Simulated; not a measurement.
# Cd2C2O6, PBEsol: a self-consistent calculation at fixed positions

Program: an electronic-structure code (development build), plane waves with its own PAW datasets. The cell is strained, with displaced atoms. It was generated, and needn't be a real material.

## Input

Lengths are in Å, energies in eV and positions fractional. Keys for the starting density, mixing and convergence are left out.

```yaml
crystal:
  lattice:
    - [1.978319, -4.559364, -0.017321]
    - [1.99856, -1.847356, -4.225247]
    - [4.239106, 1.897916, 4.228146]
  atoms:
    - { symbol: Cd, position: [0.02768, 0.977062, 0.008194] }
    - { symbol: Cd, position: [0.535845, 0.957585, 0.492743] }
    - { symbol: C, position: [0.748232, 0.502033, 0.746288] }
    - { symbol: C, position: [0.248726, 0.535017, 0.253234] }
    - { symbol: O, position: [0.230894, 0.504637, 0.763486] }
    - { symbol: O, position: [0.264414, 0.973171, 0.75638] }
    - { symbol: O, position: [0.735557, 0.01357, 0.755294] }
    - { symbol: O, position: [0.76103, 0.479383, 0.224361] }
    - { symbol: O, position: [0.776921, 0.96, 0.234265] }
    - { symbol: O, position: [0.286198, 0.96433, 0.247247] }
kpoints:
  mp_grid: { grid: [4, 5, 3], shift: [0.5, 0.0, 0.0] }
magnetization:
  spin_polarized: false
scf:
  occupations: { method: methfessel_paxton, width: 0.0147 }
  lower_state_search: "off"
hamiltonian:
  pseudopotentials: { kind: paw }
  xc: pbesol
basis:
  ecutwfc: 420
```

## Result

- Free energy: -20193.0398 eV per cell, -2019.3040 eV per atom (its zero depends on the PAW datasets)
- Energy extrapolated to zero smearing: -20193.0397 eV per cell
- Valence electrons: 84
- k-points at the start of the run: 30
- Spin: not polarised

Electrons near each atom are the smooth valence density's integral over a sphere (radii in Å: Cd 1.40, C 1.06, O 0.95). The spheres may overlap, only waves up to 11 Å⁻¹ are summed, and the values aren't ionic charges.

| Atom | Electrons |
|---|---|
| Cd 1 | 19.80 |
| Cd 2 | 19.58 |
| C 3 | 2.69 |
| C 4 | 2.72 |
| O 5 | 5.45 |
| O 6 | 5.45 |
| O 7 | 5.46 |
| O 8 | 5.50 |
| O 9 | 5.49 |
| O 10 | 5.51 |

Long-wave Fourier components of the smooth valence density, as its integral over the cell times exp(-iG·r), in electrons:

| h k l | d, Å | Re | Im |
|---|---|---|---|
| 0 0 1 | 5.560 | 2.24 | -1.63 |
| 0 1 -1 | 4.219 | -1.86 | -0.41 |
| 1 0 0 | 4.179 | -0.11 | 0.90 |
| 1 1 0 | 4.177 | 0.32 | -1.20 |
| 0 1 0 | 3.857 | 34.5 | 9.03 |
| 1 1 -1 | 3.856 | 35.4 | 0.76 |
| 1 0 1 | 3.817 | 34.7 | -5.78 |
| 0 1 -2 | 3.017 | 21.2 | 2.85 |
| 1 0 -1 | 3.007 | 21.4 | -4.16 |
| 1 1 1 | 2.987 | 21.5 | -0.31 |
| 0 0 2 | 2.780 | -2.78 | -1.12 |
| 1 1 -2 | 2.655 | 1.15 | 1.52 |
| 0 1 1 | 2.645 | 1.57 | -2.47 |
| 1 0 2 | 2.629 | 2.58 | -1.68 |

This state isn't known to be the ground state.
